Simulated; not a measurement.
# Ca2Mo2O8, a composed functional: a self-consistent calculation at fixed positions

Program: an electronic-structure code (development build), plane waves with its own PAW datasets. The cell is a known structure type with other elements put in, at an estimated volume. It was generated, and needn't be a real material.

## Input

Lengths are in Å, energies in eV and positions fractional. Keys for the starting density, mixing and convergence are left out.

```yaml
crystal:
  lattice:
    - [0.0, 5.245011, 0.0]
    - [5.245011, 0.0, 0.0]
    - [2.622506, 2.622506, -5.844903]
  atoms:
    - { symbol: Ca, position: [0.875, 0.625, 0.75] }
    - { symbol: Ca, position: [0.125, 0.375, 0.25] }
    - { symbol: Mo, position: [0.375, 0.125, 0.75] }
    - { symbol: Mo, position: [0.625, 0.875, 0.25] }
    - { symbol: O, position: [0.15989, 0.2781, 0.9074] }
    - { symbol: O, position: [0.7781, 0.93271, 0.4074] }
    - { symbol: O, position: [0.43271, 0.8145, 0.9074] }
    - { symbol: O, position: [0.3145, 0.65989, 0.4074] }
    - { symbol: O, position: [0.84011, 0.7219, 0.0926] }
    - { symbol: O, position: [0.2219, 0.06729, 0.5926] }
    - { symbol: O, position: [0.56729, 0.1855, 0.0926] }
    - { symbol: O, position: [0.6855, 0.34011, 0.5926] }
kpoints:
  mp_grid: { grid: [4, 4, 3], shift: [0.5, 0.5, 0.0] }
magnetization:
  spin_polarized: false
scf:
  occupations: { method: fermi_dirac, width: 0.0177 }
  lower_state_search: "off"
hamiltonian:
  pseudopotentials: { kind: paw }
  xc: { exchange: { rpw86: 0.11, pbe: 0.89 }, correlation: lda }
basis:
  ecutwfc: 420
```

## Result

- Free energy: -18312.3677 eV per cell, -1526.0306 eV per atom (its zero depends on the PAW datasets)
- Energy extrapolated to zero smearing: -18312.3677 eV per cell
- Valence electrons: 96
- k-points at the start of the run: 24
- Spin: not polarised

Electrons near each atom are the smooth valence density's integral over a sphere (radii in Å: Ca 1.40, Mo 1.40, O 0.95). The spheres may overlap, only waves up to 11 Å⁻¹ are summed, and the values aren't ionic charges.

| Atom | Electrons |
|---|---|
| Ca 1 | 8.35 |
| Ca 2 | 8.35 |
| Mo 3 | 15.55 |
| Mo 4 | 15.55 |
| O 5 | 5.90 |
| O 6 | 5.90 |
| O 7 | 5.90 |
| O 8 | 5.90 |
| O 9 | 5.90 |
| O 10 | 5.90 |
| O 11 | 5.90 |
| O 12 | 5.90 |

Long-wave Fourier components of the smooth valence density, as its integral over the cell times exp(-iG·r), in electrons:

| h k l | d, Å | Re | Im |
|---|---|---|---|
| 0 1 0 | 4.785 | 10.7 | 0.00 |
| 0 1 1 | 4.785 | 10.7 | 0.00 |
| 1 0 0 | 4.785 | -10.7 | 0.00 |
| 1 0 1 | 4.785 | 10.7 | 0.00 |
| 1 1 2 | 3.132 | 28.8 | 0.00 |
| 1 1 0 | 3.132 | -28.8 | 0.00 |
| 1 -1 1 | 3.132 | 28.8 | 0.00 |
| 1 -1 -1 | 3.132 | -28.8 | 0.00 |
| 0 1 2 | 3.128 | -10.9 | 0.00 |
| 0 1 -1 | 3.128 | -10.9 | 0.00 |
| 1 0 2 | 3.128 | 10.9 | 0.00 |
| 1 0 -1 | 3.128 | -10.9 | 0.00 |
| 0 0 2 | 2.922 | -11.6 | 0.00 |
| 0 2 1 | 2.623 | 4.68 | 0.00 |

This state isn't known to be the ground state.
